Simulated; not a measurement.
# Ba4Bi2Dy2O12, PBEsol: a self-consistent calculation at fixed positions

Program: an electronic-structure code (development build), plane waves with its own PAW datasets. The cell is strained, with displaced atoms. It was generated, and needn't be a real material.

## Input

Lengths are in Å, energies in eV and positions fractional. Keys for the starting density, mixing and convergence are left out.

```yaml
crystal:
  lattice:
    - [-4.362928, 0.001438, 4.353794]
    - [4.351905, 0.00579, 4.34277]
    - [0.004352, 8.700174, 0.007227]
  atoms:
    - { symbol: Ba, position: [0.990834, 0.498514, 0.246614] }
    - { symbol: Ba, position: [0.482443, 0.993485, 0.750433] }
    - { symbol: Ba, position: [0.009152, 0.498609, 0.742648] }
    - { symbol: Ba, position: [0.513576, 0.989574, 0.249499] }
    - { symbol: Bi, position: [0.998959, 0.007029, 0.001018] }
    - { symbol: Bi, position: [0.506042, 0.513228, 0.516205] }
    - { symbol: Dy, position: [0.988786, 0.006869, 0.503948], spin: 5.0 }
    - { symbol: Dy, position: [0.487295, 0.510486, 0.987278], spin: 5.0 }
    - { symbol: O, position: [0.271717, 0.722654, 0.520279] }
    - { symbol: O, position: [0.779312, 0.243573, 0.003125] }
    - { symbol: O, position: [0.011161, 0.003331, 0.234842] }
    - { symbol: O, position: [0.514424, 0.485532, 0.753892] }
    - { symbol: O, position: [0.269509, 0.737458, 0.985055] }
    - { symbol: O, position: [0.720255, 0.247126, 0.504423] }
    - { symbol: O, position: [0.044446, 0.012933, 0.764745] }
    - { symbol: O, position: [0.50506, 0.502746, 0.242572] }
    - { symbol: O, position: [0.275238, 0.247464, 0.992988] }
    - { symbol: O, position: [0.757826, 0.742068, 0.511551] }
    - { symbol: O, position: [0.251607, 0.248077, 0.504476] }
    - { symbol: O, position: [0.751387, 0.790953, 0.002342] }
kpoints:
  mp_grid: { grid: [3, 3, 2], shift: [0.0, 0.0, 0.5] }
magnetization:
  spin_polarized: true
scf:
  occupations: { method: methfessel_paxton, width: 0.0514 }
hamiltonian:
  pseudopotentials: { kind: paw }
  xc: pbesol
basis:
  ecutwfc: 420
```

## Result

- Free energy: -75673.6571 eV per cell, -3783.6829 eV per atom (its zero depends on the PAW datasets)
- Energy extrapolated to zero smearing: -75673.6576 eV per cell
- Valence electrons: 182
- k-points at the start of the run: 9
- Spin: collinear
- Total spin moment of the cell: about 10.1 μB

Electrons near each atom are the smooth valence density's integral over a sphere (radii in Å: Ba 1.40, Bi 1.40, Dy 1.40, O 0.95). The spheres may overlap, only waves up to 11 Å⁻¹ are summed, and the values aren't ionic charges. The spin moments are the program's own, from other spheres that don't overlap.

| Atom | Electrons | Spin moment, μB |
|---|---|---|
| Ba 1 | 7.31 | 0.00 |
| Ba 2 | 7.35 | 0.00 |
| Ba 3 | 7.33 | 0.00 |
| Ba 4 | 7.31 | 0.00 |
| Bi 5 | 13.30 | -0.02 |
| Bi 6 | 13.25 | -0.03 |
| Dy 7 | 17.99 | 4.80 |
| Dy 8 | 18.42 | 4.90 |
| O 9 | 5.68 | -0.02 |
| O 10 | 5.65 | 0.01 |
| O 11 | 5.64 | 0.00 |
| O 12 | 5.71 | 0.02 |
| O 13 | 5.68 | 0.05 |
| O 14 | 5.63 | -0.01 |
| O 15 | 5.64 | 0.01 |
| O 16 | 5.55 | 0.02 |
| O 17 | 5.63 | 0.03 |
| O 18 | 5.66 | 0.00 |
| O 19 | 5.59 | 0.02 |
| O 20 | 5.65 | 0.01 |

Long-wave Fourier components of the smooth valence density, as its integral over the cell times exp(-iG·r), in electrons:

| h k l | d, Å | Re | Im |
|---|---|---|---|
| 0 0 1 | 8.700 | 1.47 | 5.33 |
| 1 0 0 | 6.164 | -2.37 | -1.16 |
| 0 1 0 | 6.148 | 0.27 | 0.12 |
| 1 0 1 | 5.030 | -4.28 | -5.28 |
| 1 0 -1 | 5.028 | -12.5 | -0.37 |
| 0 1 1 | 5.025 | -6.96 | -1.97 |
| 0 1 -1 | 5.016 | -6.61 | 2.46 |
| 1 -1 0 | 4.357 | 50.5 | 5.93 |
| 0 0 2 | 4.350 | 50.0 | -3.22 |
| 1 1 0 | 4.348 | 50.2 | -2.08 |
| 1 -1 -1 | 3.898 | -0.71 | 1.18 |
| 1 -1 1 | 3.894 | 2.80 | 4.53 |
| 1 1 1 | 3.892 | 3.22 | 2.92 |
| 1 1 -1 | 3.887 | 0.39 | -2.39 |

This state isn't known to be the ground state. An open f shell has many self-consistent states, and a run often ends in a higher one.
